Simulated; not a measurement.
# Sr3Cr2O8Sn2Ca6H4, PBE: a self-consistent calculation at fixed positions

Program: an electronic-structure code (development build), plane waves with its own PAW datasets. The cell is a stack of two films. It was generated, and needn't be a real material.

## Input

Lengths are in Å, energies in eV and positions fractional. Keys for the starting density, mixing and convergence are left out.

```yaml
crystal:
  lattice:
    - [7.287507, -0.002323, 0.016976]
    - [-0.001707, 5.33599, 0.003134]
    - [0.02794, 0.007021, 12.034506]
  atoms:
    - { symbol: Sr, position: [0.986747, 0.037108, 0.047691] }
    - { symbol: Sr, position: [0.763516, 0.558974, 0.267597] }
    - { symbol: Sr, position: [0.489341, 0.055767, 0.199969] }
    - { symbol: Cr, position: [0.256602, 0.559462, 0.117253] }
    - { symbol: Cr, position: [0.998867, 0.050813, 0.349867] }
    - { symbol: O, position: [0.051201, 0.533531, 0.18172] }
    - { symbol: O, position: [0.199262, 0.039087, 0.285508] }
    - { symbol: O, position: [0.823753, 0.055832, 0.246129] }
    - { symbol: O, position: [0.690433, 0.811156, 0.058357] }
    - { symbol: O, position: [0.693559, 0.304919, 0.060108] }
    - { symbol: O, position: [0.421557, 0.555113, 0.2188] }
    - { symbol: O, position: [0.281524, 0.810013, 0.020121] }
    - { symbol: O, position: [0.280892, 0.285383, 0.031301] }
    - { symbol: Sn, position: [0.702807, 0.725559, 0.533729] }
    - { symbol: Sn, position: [0.946193, 0.228937, 0.873735] }
    - { symbol: Ca, position: [0.174876, 0.745772, 0.759607] }
    - { symbol: Ca, position: [0.450063, 0.245876, 0.643351] }
    - { symbol: Ca, position: [0.232181, 0.721277, 0.472122] }
    - { symbol: Ca, position: [0.404789, 0.252859, 0.926514] }
    - { symbol: Ca, position: [0.95551, 0.229259, 0.593395] }
    - { symbol: Ca, position: [0.681303, 0.738233, 0.808737] }
    - { symbol: H, position: [0.437299, 0.993766, 0.788658] }
    - { symbol: H, position: [0.210389, 0.48006, 0.621359] }
    - { symbol: H, position: [0.208879, 0.991992, 0.623757] }
    - { symbol: H, position: [0.430005, 0.479948, 0.786175] }
kpoints:
  mp_grid: { grid: [3, 4, 2], shift: [0.0, 0.5, 0.5] }
magnetization:
  spin_polarized: false
scf:
  occupations: { method: fermi_dirac }
  lower_state_search: "off"
hamiltonian:
  pseudopotentials: { kind: paw }
  xc: pbe
basis:
  ecutwfc: 420
```

## Result

- Free energy: -44944.1434 eV per cell, -1797.7657 eV per atom (its zero depends on the PAW datasets)
- Energy extrapolated to zero smearing: -44943.8661 eV per cell
- Valence electrons: 198
- k-points at the start of the run: 12
- Spin: not polarised

Electrons near each atom are the smooth valence density's integral over a sphere (radii in Å: Sr 1.40, Cr 1.40, O 0.95, Sn 1.40, Ca 1.40, H 0.66). The spheres may overlap, only waves up to 11 Å⁻¹ are summed, and the values aren't ionic charges.

| Atom | Electrons |
|---|---|
| Sr 1 | 8.34 |
| Sr 2 | 8.08 |
| Sr 3 | 8.11 |
| Cr 4 | 15.54 |
| Cr 5 | 14.47 |
| O 6 | 5.66 |
| O 7 | 5.70 |
| O 8 | 5.64 |
| O 9 | 5.41 |
| O 10 | 5.40 |
| O 11 | 5.67 |
| O 12 | 5.61 |
| O 13 | 6.04 |
| Sn 14 | 12.23 |
| Sn 15 | 12.43 |
| Ca 16 | 8.47 |
| Ca 17 | 8.49 |
| Ca 18 | 8.41 |
| Ca 19 | 10.17 |
| Ca 20 | 8.46 |
| Ca 21 | 8.38 |
| H 22 | 0.69 |
| H 23 | 0.69 |
| H 24 | 0.69 |
| H 25 | 0.70 |

Long-wave Fourier components of the smooth valence density, as its integral over the cell times exp(-iG·r), in electrons:

| h k l | d, Å | Re | Im |
|---|---|---|---|
| 0 0 1 | 12.034 | 22.8 | -20.8 |
| 1 0 0 | 7.287 | 12.5 | -9.41 |
| 1 0 1 | 6.247 | -11.4 | -18.3 |
| 1 0 -1 | 6.221 | -2.62 | -5.83 |
| 0 0 2 | 6.017 | -1.74 | -17.1 |
| 0 1 0 | 5.336 | 7.29 | -1.86 |
| 0 1 1 | 4.880 | -0.84 | -18.1 |
| 0 1 -1 | 4.876 | -10.4 | -11.9 |
| 1 0 2 | 4.651 | -9.84 | 15.6 |
| 1 0 -2 | 4.629 | 6.06 | -20.6 |
| 1 -1 0 | 4.307 | 17.4 | 17.9 |
| 1 1 0 | 4.304 | 15.3 | -2.70 |
| 1 1 1 | 4.057 | 4.52 | 2.04 |
| 1 -1 1 | 4.057 | -1.98 | 5.89 |

This state isn't known to be the ground state.
